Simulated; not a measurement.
# S8O4Cd2Ge2, PBEsol: a self-consistent calculation at fixed positions

Program: an electronic-structure code (development build), plane waves with its own PAW datasets. The cell is a known structure type with other elements put in, at an estimated volume. It was generated, and needn't be a real material.

## Input

Lengths are in Å, energies in eV and positions fractional. Keys for the starting density, mixing and convergence are left out.

```yaml
crystal:
  lattice:
    - [7.490737, 0.0, 0.0]
    - [0.0, 6.383487, 0.0]
    - [0.0, 0.0, 6.134185]
  atoms:
    - { symbol: S, position: [0.226, 0.344, 0.359] }
    - { symbol: S, position: [0.274, 0.656, 0.859] }
    - { symbol: S, position: [0.774, 0.344, 0.359] }
    - { symbol: S, position: [0.726, 0.656, 0.859] }
    - { symbol: S, position: [0.0, 0.199, 0.838] }
    - { symbol: S, position: [0.5, 0.801, 0.338] }
    - { symbol: O, position: [0.252, 0.324, 0.0] }
    - { symbol: O, position: [0.248, 0.676, 0.5] }
    - { symbol: O, position: [0.748, 0.324, 0.0] }
    - { symbol: O, position: [0.752, 0.676, 0.5] }
    - { symbol: S, position: [0.0, 0.851, 0.394] }
    - { symbol: S, position: [0.5, 0.149, 0.894] }
    - { symbol: Cd, position: [0.0, 0.848, 0.995] }
    - { symbol: Cd, position: [0.5, 0.152, 0.495] }
    - { symbol: Ge, position: [0.0, 0.179, 0.49] }
    - { symbol: Ge, position: [0.5, 0.821, 0.99] }
kpoints:
  mp_grid: { grid: [3, 3, 3], shift: [0.0, 0.5, 0.5] }
magnetization:
  spin_polarized: false
scf:
  occupations: { method: fermi_dirac }
  lower_state_search: "off"
hamiltonian:
  pseudopotentials: { kind: paw }
  xc: pbesol
basis:
  ecutwfc: 420
```

## Result

- Free energy: -34181.0570 eV per cell, -2136.3161 eV per atom (its zero depends on the PAW datasets)
- Energy extrapolated to zero smearing: -34180.8593 eV per cell
- Valence electrons: 140
- k-points at the start of the run: 8
- Spin: not polarised

Electrons near each atom are the smooth valence density's integral over a sphere (radii in Å: S 1.32, O 0.95, Cd 1.40, Ge 1.40). The spheres may overlap, only waves up to 11 Å⁻¹ are summed, and the values aren't ionic charges.

| Atom | Electrons |
|---|---|
| S 1 | 5.24 |
| S 2 | 5.24 |
| S 3 | 5.24 |
| S 4 | 5.24 |
| S 5 | 5.31 |
| S 6 | 5.31 |
| O 7 | 5.33 |
| O 8 | 5.33 |
| O 9 | 5.33 |
| O 10 | 5.33 |
| S 11 | 5.25 |
| S 12 | 5.25 |
| Cd 13 | 18.87 |
| Cd 14 | 18.87 |
| Ge 15 | 13.76 |
| Ge 16 | 13.76 |

Long-wave Fourier components of the smooth valence density, as its integral over the cell times exp(-iG·r), in electrons:

| h k l | d, Å | Re | Im |
|---|---|---|---|
| 0 1 0 | 6.383 | 19.6 | 0.00 |
| 1 1 0 | 4.859 | 0.00 | 3.04 |
| 1 -1 0 | 4.859 | 0.00 | -3.04 |
| 1 0 1 | 4.746 | 5.96 | -0.37 |
| 1 0 -1 | 4.746 | 5.96 | 0.37 |
| 0 1 1 | 4.423 | -1.92 | 27.9 |
| 0 1 -1 | 4.423 | 1.92 | 27.9 |
| 1 1 1 | 3.809 | 7.13 | 0.24 |
| 1 1 -1 | 3.809 | 7.13 | -0.24 |
| 1 -1 1 | 3.809 | 7.13 | 0.24 |
| 1 -1 -1 | 3.809 | 7.13 | -0.24 |
| 2 0 0 | 3.745 | 32.9 | 0.00 |
| 2 1 0 | 3.230 | 44.3 | 0.00 |
| 2 -1 0 | 3.230 | 44.3 | 0.00 |

This state isn't known to be the ground state.
